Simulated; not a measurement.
# HgSe, r2SCAN: a self-consistent calculation at fixed positions

Program: an electronic-structure code (development build), plane waves with its own PAW datasets. The cell is a known structure type with other elements put in, then strained and with its atoms displaced. It was generated, and needn't be a real material.

## Input

Lengths are in Å, energies in eV and positions fractional. Keys for the starting density, mixing and convergence are left out.

```yaml
crystal:
  lattice:
    - [-0.016257, 3.091244, 3.050799]
    - [3.051553, -0.01094, 3.045482]
    - [3.048397, 3.082771, -0.007784]
  atoms:
    - { symbol: Hg, position: [0.013946, 0.97896, 0.993143] }
    - { symbol: Se, position: [0.26306, 0.267387, 0.23777] }
kpoints:
  mp_grid: { grid: [5, 5, 5], shift: [0.0, 0.5, 0.0] }
magnetization:
  spin_polarized: false
scf:
  occupations: { method: fermi_dirac }
  lower_state_search: "off"
hamiltonian:
  pseudopotentials: { kind: paw }
  xc: r2scan
basis:
  ecutwfc: 500
```

## Result

- Free energy: -19306.4171 eV per cell, -9653.2086 eV per atom (its zero depends on the PAW datasets)
- Energy extrapolated to zero smearing: -19306.4167 eV per cell
- Valence electrons: 36
- k-points at the start of the run: 63
- Spin: not polarised

Electrons near each atom are the smooth valence density's integral over a sphere (radii in Å: Hg 1.40, Se 1.40). The spheres may overlap, only waves up to 11 Å⁻¹ are summed, and the values aren't ionic charges.

| Atom | Electrons |
|---|---|
| Hg 1 | 18.60 |
| Se 2 | 15.06 |

Long-wave Fourier components of the smooth valence density, as the integral over the cell of the density times exp(-iG·r), in electrons:

| h k l | d, Å | Re | Im |
|---|---|---|---|
| 1 0 0 | 3.554 | 13.1 | -13.2 |
| 0 1 0 | 3.545 | 12.7 | -10.1 |
| 0 0 1 | 3.541 | 15.0 | -11.3 |
| 1 1 1 | 3.528 | 15.3 | 13.1 |
| 1 0 1 | 3.092 | 1.70 | -0.52 |
| 0 1 1 | 3.058 | 1.50 | 2.58 |
| 1 1 0 | 3.052 | 1.87 | 2.67 |
| 1 -1 0 | 2.181 | 17.1 | -1.73 |
| 0 1 -1 | 2.173 | 17.1 | -0.75 |
| 2 1 1 | 2.171 | 17.0 | -1.62 |
| 1 1 2 | 2.168 | 17.1 | 0.84 |
| 1 0 -1 | 2.165 | 17.0 | -2.47 |
| 1 2 1 | 2.156 | 16.7 | 0.09 |
| 2 0 1 | 1.864 | 7.47 | 6.26 |

This state isn't known to be the ground state.
